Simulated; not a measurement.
# IrSi, a composed functional: a self-consistent calculation at fixed positions

Program: an electronic-structure code (development build), plane waves with its own PAW datasets. The cell is a known structure type with other elements put in, then strained and with its atoms displaced. It was generated, and needn't be a real material.

## Input

Lengths are in Å, energies in eV and positions fractional. Keys for the starting density, mixing and convergence are left out.

```yaml
crystal:
  lattice:
    - [2.943651, -0.07421, 0.000955]
    - [-0.07421, 2.958067, 0.008371]
    - [0.000955, 0.008371, 2.943307]
  atoms:
    - { symbol: Ir, position: [0.50624, 0.501182, 0.492692] }
    - { symbol: Si, position: [0.002695, 0.015326, 0.999772] }
kpoints:
  mp_grid: { grid: [6, 6, 6], shift: [0.0, 0.0, 0.0] }
magnetization:
  spin_polarized: false
scf:
  occupations: { method: fermi_dirac }
  lower_state_search: "off"
hamiltonian:
  pseudopotentials: { kind: paw }
  xc:
    exchange: { pbe: { weight: 1.0, kappa: 1.188, mu: 0.1105 } }
    correlation: pbesol
basis:
  ecutwfc: 420
```

## Result

- Free energy: -12400.5725 eV per cell, -6200.2862 eV per atom (its zero depends on the PAW datasets)
- Energy extrapolated to zero smearing: -12400.5390 eV per cell
- Valence electrons: 21
- k-points at the start of the run: 112
- Spin: not polarised

Electrons near each atom are the smooth valence density's integral over a sphere (radii in Å: Ir 1.40, Si 1.40). The spheres may overlap, only waves up to 11 Å⁻¹ are summed, and the values aren't ionic charges.

| Atom | Electrons |
|---|---|
| Ir 1 | 16.38 |
| Si 2 | 3.97 |

Long-wave Fourier components of the smooth valence density, as the integral over the cell of the density times exp(-iG·r), in electrons:

| h k l | d, Å | Re | Im |
|---|---|---|---|
| 0 1 0 | 2.955 | -8.82 | -0.04 |
| 0 0 1 | 2.943 | -8.78 | -0.46 |
| 1 0 0 | 2.941 | -8.78 | 0.37 |
| 1 -1 0 | 2.139 | 6.53 | -0.19 |
| 0 1 1 | 2.091 | 6.22 | 0.23 |
| 1 0 1 | 2.081 | 6.17 | 0.04 |
| 0 1 -1 | 2.079 | 6.14 | -0.33 |
| 1 0 -1 | 2.079 | 6.13 | -0.52 |
| 1 1 0 | 2.034 | 5.84 | -0.27 |
| 1 -1 -1 | 1.733 | -4.33 | 0.32 |
| 1 -1 1 | 1.728 | -4.31 | -0.07 |
| 1 1 1 | 1.677 | -4.06 | 0.02 |
| 1 1 -1 | 1.670 | -4.01 | 0.38 |
| 0 2 0 | 1.478 | 2.53 | -0.01 |

This state isn't known to be the ground state.
